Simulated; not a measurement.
# Lu2B2O7, PBE: a self-consistent calculation at fixed positions

Program: an electronic-structure code (development build), plane waves with its own PAW datasets. The cell is a slab in vacuum. It was generated, and needn't be a real material.

## Input

Lengths are in Å, energies in eV and positions fractional. Keys for the starting density, mixing and convergence are left out.

```yaml
crystal:
  lattice:
    - [4.46073, 0.0, 0.0]
    - [0.454537, 5.354638, 0.0]
    - [0.0, 0.0, 20.34248916]
  atoms:
    - { symbol: Lu, position: [0.066578, 0.247559, 0.42417722] }
    - { symbol: Lu, position: [0.22134, 0.472772, 0.5842255] }
    - { symbol: B, position: [0.784468, 0.02787, 0.55628415] }
    - { symbol: B, position: [0.532057, 0.694112, 0.45372939] }
    - { symbol: O, position: [0.640598, 0.848667, 0.50480557] }
    - { symbol: O, position: [0.539381, 0.130818, 0.60633727] }
    - { symbol: O, position: [0.749731, 0.579281, 0.40415204] }
    - { symbol: O, position: [0.940095, 0.21265, 0.5280119] }
    - { symbol: O, position: [0.266021, 0.909855, 0.39366273] }
    - { symbol: O, position: [0.344758, 0.499775, 0.47711223] }
    - { symbol: O, position: [0.0186, 0.824227, 0.5991335] }
kpoints:
  mp_grid: { grid: [4, 4, 1], shift: [0.0, 0.5, 0.0] }
magnetization:
  spin_polarized: false
scf:
  occupations: { method: fermi_dirac }
hamiltonian:
  pseudopotentials: { kind: paw }
  xc: pbe
basis:
  ecutwfc: 420
```

## Result

- Free energy: -33753.4379 eV per cell, -3068.4944 eV per atom (its zero depends on the PAW datasets)
- Energy extrapolated to zero smearing: -33753.2678 eV per cell
- Valence electrons: 98
- k-points at the start of the run: 8
- Spin: not polarised

Electrons near each atom are the smooth valence density's integral over a sphere (radii in Å: Lu 1.40, B 1.15, O 0.95). The spheres may overlap, only waves up to 11 Å⁻¹ are summed, and the values aren't ionic charges.

| Atom | Electrons |
|---|---|
| Lu 1 | 23.02 |
| Lu 2 | 22.93 |
| B 3 | 4.23 |
| B 4 | 4.27 |
| O 5 | 5.80 |
| O 6 | 5.60 |
| O 7 | 5.65 |
| O 8 | 5.89 |
| O 9 | 5.49 |
| O 10 | 5.81 |
| O 11 | 5.61 |

Long-wave Fourier components of the smooth valence density, as its integral over the cell times exp(-iG·r), in electrons:

| h k l | d, Å | Re | Im |
|---|---|---|---|
| 0 0 1 | 20.343 | -85.7 | 1.76 |
| 0 0 2 | 10.171 | 53.6 | -2.41 |
| 0 0 3 | 6.781 | -13.6 | 1.43 |
| 0 1 0 | 5.355 | -14.1 | -17.6 |
| 0 1 1 | 5.178 | 9.51 | 11.0 |
| 0 1 -1 | 5.178 | 16.2 | 20.7 |
| 0 0 4 | 5.086 | -20.8 | 0.83 |
| 0 1 2 | 4.738 | -2.64 | -2.78 |
| 0 1 -2 | 4.738 | -15.4 | -19.2 |
| 1 0 0 | 4.445 | 19.0 | -23.8 |
| 1 0 1 | 4.342 | -12.7 | 15.6 |
| 1 0 -1 | 4.342 | -20.6 | 24.7 |
| 0 1 3 | 4.202 | -5.47 | -5.06 |
| 0 1 -3 | 4.202 | 11.8 | 12.7 |

This state isn't known to be the ground state.
